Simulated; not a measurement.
# Ni4Sm2P4, a composed functional: a self-consistent calculation at fixed positions

Program: an electronic-structure code (development build), plane waves with its own PAW datasets. The cell is strained, with displaced atoms. It was generated, and needn't be a real material.

## Input

Lengths are in Å, energies in eV and positions fractional. Keys for the starting density, mixing and convergence are left out.

```yaml
crystal:
  lattice:
    - [-1.911255, 5.741371, 4.591427]
    - [3.82824, 0.000584, 0.001658]
    - [1.912423, 1.914827, -4.592237]
  atoms:
    - { symbol: Ni, position: [0.394621, 0.298944, 0.825088] }
    - { symbol: Ni, position: [0.897024, 0.264631, 0.372394] }
    - { symbol: Ni, position: [0.150917, 0.762695, 0.619065] }
    - { symbol: Ni, position: [0.645877, 0.775593, 0.128333] }
    - { symbol: Sm, position: [0.018323, 0.010695, 0.040928] }
    - { symbol: Sm, position: [0.495688, 0.029347, 0.481961] }
    - { symbol: P, position: [0.177507, 0.347623, 0.438014] }
    - { symbol: P, position: [0.686491, 0.314458, 0.937876] }
    - { symbol: P, position: [0.332036, 0.688151, 0.018823] }
    - { symbol: P, position: [0.841149, 0.562151, 0.658571] }
kpoints:
  mp_grid: { grid: [3, 5, 4], shift: [0.5, 0.0, 0.5] }
magnetization:
  spin_polarized: false
scf:
  occupations: { method: fermi_dirac, width: 0.0312 }
  lower_state_search: "off"
hamiltonian:
  pseudopotentials: { kind: paw }
  xc:
    exchange: { pbe: { weight: 1.0, kappa: 1.249, mu: 0.2381 } }
    correlation: { pbe: { weight: 1.0, beta: 0.0714 } }
basis:
  ecutwfc: 420
```

## Result

- Free energy: -42985.7816 eV per cell, -4298.5782 eV per atom (its zero depends on the PAW datasets)
- Energy extrapolated to zero smearing: -42985.7220 eV per cell
- Valence electrons: 124
- k-points at the start of the run: 30
- Spin: not polarised

Electrons near each atom are the smooth valence density's integral over a sphere (radii in Å: Ni 1.38, Sm 1.40, P 1.39). The spheres may overlap, only waves up to 11 Å⁻¹ are summed, and the values aren't ionic charges.

| Atom | Electrons |
|---|---|
| Ni 1 | 18.59 |
| Ni 2 | 18.29 |
| Ni 3 | 18.65 |
| Ni 4 | 18.34 |
| Sm 5 | 14.03 |
| Sm 6 | 13.91 |
| P 7 | 5.76 |
| P 8 | 5.93 |
| P 9 | 5.27 |
| P 10 | 5.14 |

Long-wave Fourier components of the smooth valence density, as the integral over the cell of the density times exp(-iG·r), in electrons:

| h k l | d, Å | Re | Im |
|---|---|---|---|
| 1 0 0 | 7.066 | 0.07 | -2.56 |
| 0 0 1 | 4.783 | -3.29 | 0.02 |
| 1 0 -1 | 4.593 | -37.6 | 15.3 |
| 0 1 0 | 3.535 | 12.2 | -3.11 |
| 1 0 1 | 3.534 | 17.0 | -0.81 |
| 2 0 0 | 3.533 | 13.6 | -0.84 |
| 1 -1 -1 | 3.533 | 10.4 | 4.05 |
| 1 -1 0 | 3.366 | -1.01 | 1.15 |
| 0 1 1 | 3.366 | 1.94 | -3.24 |
| 2 0 -1 | 3.312 | 3.62 | -0.29 |
| 1 1 0 | 2.990 | 2.39 | 0.54 |
| 2 -1 -1 | 2.987 | 1.86 | -2.63 |
| 1 1 1 | 2.707 | -30.5 | 7.33 |
| 2 -1 0 | 2.707 | -30.9 | 5.33 |

This state isn't known to be the ground state. Spin polarisation was switched off, and a magnetic state may lie much lower.
